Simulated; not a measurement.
# PrSe2Rb, a composed functional: a self-consistent calculation at fixed positions

Program: an electronic-structure code (development build), plane waves with its own PAW datasets. The cell is a known structure type with other elements put in, at an estimated volume. It was generated, and needn't be a real material.

## Input

Lengths are in Å, energies in eV and positions fractional. Keys for the starting density, mixing and convergence are left out.

```yaml
crystal:
  lattice:
    - [4.325876, 0.0, 0.0]
    - [-2.162938, 3.746326, 0.0]
    - [-2.162938, 1.248775, 7.821966]
  atoms:
    - { symbol: Pr, position: [0.5, 0.5, 0.5] }
    - { symbol: Se, position: [0.2329, 0.7671, 0.6987] }
    - { symbol: Se, position: [0.7671, 0.2329, 0.3013] }
    - { symbol: Rb, position: [0.0, 0.0, 0.0] }
kpoints:
  mp_grid: { grid: [5, 5, 3], shift: [0.5, 0.5, 0.0] }
magnetization:
  spin_polarized: false
scf:
  occupations: { method: fermi_dirac, width: 0.1059 }
  lower_state_search: "off"
hamiltonian:
  pseudopotentials: { kind: paw }
  xc: { exchange: { b88: 0.19, slater: 0.81 }, correlation: lda }
basis:
  ecutwfc: 420
```

## Result

- Free energy: -20828.2823 eV per cell, -5207.0706 eV per atom (its zero depends on the PAW datasets)
- Energy extrapolated to zero smearing: -20828.0043 eV per cell
- Valence electrons: 54
- k-points at the start of the run: 24
- Spin: not polarised

Electrons near each atom are the smooth valence density's integral over a sphere (radii in Å: Pr 1.40, Se 1.40, Rb 1.40). The spheres may overlap, only waves up to 11 Å⁻¹ are summed, and the values aren't ionic charges.

| Atom | Electrons |
|---|---|
| Pr 1 | 10.38 |
| Se 2 | 15.09 |
| Se 3 | 15.09 |
| Rb 4 | 7.45 |

Long-wave Fourier components of the smooth valence density, as its integral over the cell times exp(-iG·r), in electrons:

| h k l | d, Å | Re | Im |
|---|---|---|---|
| 0 0 1 | 7.822 | -13.0 | 0.00 |
| 0 0 2 | 3.911 | -7.24 | 0.00 |
| 0 1 0 | 3.700 | 0.74 | 0.00 |
| 1 0 0 | 3.700 | 0.74 | 0.00 |
| 1 -1 -1 | 3.700 | 0.74 | 0.00 |
| 0 1 1 | 3.569 | -11.7 | 0.00 |
| 1 0 -1 | 3.569 | -11.7 | 0.00 |
| 1 -1 0 | 3.569 | -11.7 | 0.00 |
| 0 1 -1 | 3.157 | 31.1 | 0.00 |
| 1 0 1 | 3.157 | 31.1 | 0.00 |
| 1 -1 -2 | 3.157 | 31.1 | 0.00 |
| 0 1 2 | 2.928 | 9.62 | 0.00 |
| 1 0 -2 | 2.928 | 9.62 | 0.00 |
| 1 -1 1 | 2.928 | 9.62 | 0.00 |

This state isn't known to be the ground state.
